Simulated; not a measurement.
# Cr2Fe2O6, r2SCAN: a self-consistent calculation at fixed positions

Program: an electronic-structure code (development build), plane waves with its own PAW datasets. The cell is strained, with displaced atoms. It was generated, and needn't be a real material.

## Input

Lengths are in Å, energies in eV and positions fractional. Keys for the starting density, mixing and convergence are left out.

```yaml
crystal:
  lattice:
    - [2.604303, 4.446484, 0.009056]
    - [-2.561657, 4.421862, -0.014111]
    - [-2.554635, 1.463068, 4.660836]
  atoms:
    - { symbol: Cr, position: [0.340662, 0.286596, 0.103153] }
    - { symbol: Cr, position: [0.660311, 0.700927, 0.920529] }
    - { symbol: Fe, position: [0.09543, 0.788222, 0.403166] }
    - { symbol: Fe, position: [0.840691, 0.324827, 0.5648] }
    - { symbol: O, position: [0.560289, 0.14289, 0.754595] }
    - { symbol: O, position: [0.259749, 0.76784, 0.803153] }
    - { symbol: O, position: [0.93994, 0.469285, 0.781907] }
    - { symbol: O, position: [0.412452, 0.884588, 0.237358] }
    - { symbol: O, position: [0.692445, 0.223981, 0.208975] }
    - { symbol: O, position: [0.054112, 0.50092, 0.275062] }
kpoints:
  mp_grid: { grid: [4, 5, 4], shift: [0.0, 0.0, 0.5] }
magnetization:
  spin_polarized: false
scf:
  occupations: { method: fermi_dirac }
  lower_state_search: "off"
hamiltonian:
  pseudopotentials: { kind: paw }
  xc: r2scan
basis:
  ecutwfc: 500
```

## Result

- Free energy: -19143.8719 eV per cell, -1914.3872 eV per atom (its zero depends on the PAW datasets)
- Energy extrapolated to zero smearing: -19143.6971 eV per cell
- Valence electrons: 96
- k-points at the start of the run: 40
- Spin: not polarised

Electrons near each atom are the smooth valence density's integral over a sphere (radii in Å: Cr 1.40, Fe 1.40, O 0.95). The spheres may overlap, only waves up to 11 Å⁻¹ are summed, and the values aren't ionic charges.

| Atom | Electrons |
|---|---|
| Cr 1 | 15.02 |
| Cr 2 | 14.27 |
| Fe 3 | 15.64 |
| Fe 4 | 15.69 |
| O 5 | 5.64 |
| O 6 | 5.63 |
| O 7 | 5.74 |
| O 8 | 5.77 |
| O 9 | 5.78 |
| O 10 | 5.68 |

Long-wave Fourier components of the smooth valence density, as its integral over the cell times exp(-iG·r), in electrons:

| h k l | d, Å | Re | Im |
|---|---|---|---|
| 0 0 1 | 4.673 | -0.53 | -3.87 |
| 1 0 0 | 4.278 | 4.52 | 2.73 |
| 1 1 0 | 4.229 | -0.94 | -2.41 |
| 0 1 1 | 4.227 | -2.28 | -3.66 |
| 0 1 0 | 3.768 | -9.84 | -0.68 |
| 1 0 -1 | 3.764 | -8.48 | -1.48 |
| 1 1 1 | 3.745 | -7.20 | 0.72 |
| 1 0 1 | 2.771 | -35.3 | -4.12 |
| 1 1 -1 | 2.751 | -32.4 | 1.84 |
| 0 1 2 | 2.741 | -38.9 | 3.11 |
| 1 -1 -1 | 2.583 | 27.5 | 8.56 |
| 2 1 0 | 2.576 | 26.2 | -0.72 |
| 1 2 1 | 2.555 | 19.0 | -8.84 |
| 0 1 -1 | 2.381 | -0.67 | 4.75 |

This state isn't known to be the ground state.
